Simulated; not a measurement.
# Ga2CaAl2, revPBE: a self-consistent calculation at fixed positions

Program: an electronic-structure code (development build), plane waves with its own PAW datasets. The cell matches entry 8104451 of the Crystallography Open Database, at 0.973 times its volume per atom.

## Input

Lengths are in Å, energies in eV and positions fractional. Keys for the starting density, mixing and convergence are left out.

```yaml
crystal:
  lattice:
    - [-2.11922936, 2.11922936, 5.45659454]
    - [2.11922936, -2.11922936, 5.45659454]
    - [2.11922936, 2.11922936, -5.45659454]
  atoms:
    - { symbol: Ga, position: [0.38767, 0.38767, 0.0] }
    - { symbol: Ga, position: [0.61233, 0.61233, 0.0] }
    - { symbol: Ca, position: [0.0, 0.0, 0.0] }
    - { symbol: Al, position: [0.75, 0.25, 0.5] }
    - { symbol: Al, position: [0.25, 0.75, 0.5] }
kpoints:
  mp_grid: { grid: [5, 5, 6], shift: [0.5, 0.5, 0.5] }
magnetization:
  spin_polarized: false
scf:
  occupations: { method: fermi_dirac }
  lower_state_search: "off"
hamiltonian:
  pseudopotentials: { kind: paw }
  xc: revpbe
basis:
  ecutwfc: 420
```

## Result

- Free energy: -10474.7818 eV per cell, -2094.9564 eV per atom (its zero depends on the PAW datasets)
- Energy extrapolated to zero smearing: -10474.7505 eV per cell
- Valence electrons: 42
- k-points at the start of the run: 45
- Spin: not polarised

Electrons near each atom are the smooth valence density's integral over a sphere (radii in Å: Ga 1.40, Ca 1.40, Al 1.40). The spheres may overlap, only waves up to 11 Å⁻¹ are summed, and the values aren't ionic charges.

| Atom | Electrons |
|---|---|
| Ga 1 | 12.29 |
| Ga 2 | 12.29 |
| Ca 3 | 8.46 |
| Al 4 | 2.17 |
| Al 5 | 2.17 |

Long-wave Fourier components of the smooth valence density, as its integral over the cell times exp(-iG·r), in electrons:

| h k l | d, Å | Re | Im |
|---|---|---|---|
| 1 1 -1 | 5.457 | 7.93 | 0.00 |
| 0 1 0 | 3.951 | -9.00 | 0.00 |
| 0 1 -1 | 3.951 | -9.00 | 0.00 |
| 1 0 0 | 3.951 | -9.00 | 0.00 |
| 1 0 -1 | 3.951 | -9.00 | 0.00 |
| 0 0 1 | 2.997 | 22.7 | 0.00 |
| 1 -1 0 | 2.997 | 22.7 | 0.00 |
| 1 2 -2 | 2.760 | 14.3 | 0.00 |
| 1 2 -1 | 2.760 | 14.3 | 0.00 |
| 2 1 -2 | 2.760 | 14.3 | 0.00 |
| 2 1 -1 | 2.760 | 14.3 | 0.00 |
| 2 2 -2 | 2.728 | -10.7 | 0.00 |
| 2 0 -1 | 2.627 | 8.01 | 0.00 |
| 0 2 -1 | 2.627 | 8.01 | 0.00 |

This state isn't known to be the ground state.
